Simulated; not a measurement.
# Pb2Bi2Cl2O4, r2SCAN: a self-consistent calculation at fixed positions

Program: an electronic-structure code (development build), plane waves with its own PAW datasets. The cell is strained, with displaced atoms. It was generated, and needn't be a real material.

## Input

Lengths are in Å, energies in eV and positions fractional. Keys for the starting density, mixing and convergence are left out.

```yaml
crystal:
  lattice:
    - [-5.592384, 0.025762, -0.100303]
    - [0.025524, -5.503226, 0.085822]
    - [2.906932, -0.108517, 6.272793]
  atoms:
    - { symbol: Pb, position: [0.370057, 0.748139, 0.777185], spin: 0.1 }
    - { symbol: Pb, position: [0.618436, 0.248527, 0.239325], spin: 0.1 }
    - { symbol: Bi, position: [0.077931, 0.750475, 0.177587], spin: 0.1 }
    - { symbol: Bi, position: [0.911325, 0.246535, 0.819083], spin: 0.1 }
    - { symbol: Cl, position: [0.752429, 0.739851, 0.504599], spin: 0.1 }
    - { symbol: Cl, position: [0.24296, 0.247973, 0.492473], spin: 0.1 }
    - { symbol: O, position: [0.765202, 0.997226, 0.008364], spin: 0.1 }
    - { symbol: O, position: [0.25066, 0.504421, 0.004306], spin: 0.1 }
    - { symbol: O, position: [0.26303, 0.998019, 0.005435], spin: 0.1 }
    - { symbol: O, position: [0.740174, 0.492128, 0.001719], spin: 0.1 }
kpoints:
  mp_grid: { grid: [4, 3, 3], shift: [0.5, 0.0, 0.5] }
magnetization:
  spin_polarized: true
scf:
  occupations: { method: fermi_dirac, width: 0.0438 }
hamiltonian:
  pseudopotentials: { kind: paw }
  xc: r2scan
basis:
  ecutwfc: 500
total_charge: 1.0
```

## Result

- Free energy: -53116.3646 eV per cell, -5311.6365 eV per atom (its zero depends on the PAW datasets)
- Energy extrapolated to zero smearing: -53116.3540 eV per cell
- Valence electrons: 95
- k-points at the start of the run: 18
- Spin: collinear
- Total spin moment of the cell: about 0.8 μB

Electrons near each atom are the smooth valence density's integral over a sphere (radii in Å: Pb 1.40, Bi 1.40, Cl 1.28, O 0.95). The spheres may overlap, only waves up to 11 Å⁻¹ are summed, and the values aren't ionic charges. The spin moments are the program's own, from other spheres that don't overlap.

| Atom | Electrons | Spin moment, μB |
|---|---|---|
| Pb 1 | 11.76 | 0.05 |
| Pb 2 | 11.75 | 0.04 |
| Bi 3 | 12.67 | 0.01 |
| Bi 4 | 12.58 | 0.00 |
| Cl 5 | 6.15 | 0.07 |
| Cl 6 | 6.15 | 0.07 |
| O 7 | 5.66 | 0.08 |
| O 8 | 5.62 | 0.11 |
| O 9 | 5.63 | 0.11 |
| O 10 | 5.61 | 0.14 |

Long-wave Fourier components of the smooth valence density, as its integral over the cell times exp(-iG·r), in electrons:

| h k l | d, Å | Re | Im |
|---|---|---|---|
| 0 0 1 | 6.217 | 24.0 | -0.87 |
| 0 1 0 | 5.501 | -0.02 | 0.04 |
| 1 0 -1 | 5.167 | 1.82 | -1.04 |
| 1 0 0 | 5.032 | 4.46 | 0.09 |
| 0 1 1 | 4.184 | -0.72 | 0.95 |
| 0 1 -1 | 4.059 | 1.40 | 1.50 |
| 1 -1 -1 | 3.805 | 13.1 | 1.31 |
| 1 1 -1 | 3.728 | -12.1 | -0.98 |
| 1 1 0 | 3.722 | 14.1 | 0.56 |
| 1 -1 0 | 3.704 | -12.8 | -0.76 |
| 1 0 -2 | 3.388 | 5.21 | 1.19 |
| 1 0 1 | 3.274 | 7.74 | -0.28 |
| 0 0 2 | 3.109 | 0.57 | 0.33 |
| 1 -1 -2 | 2.924 | 33.7 | 1.34 |

This state isn't known to be the ground state.
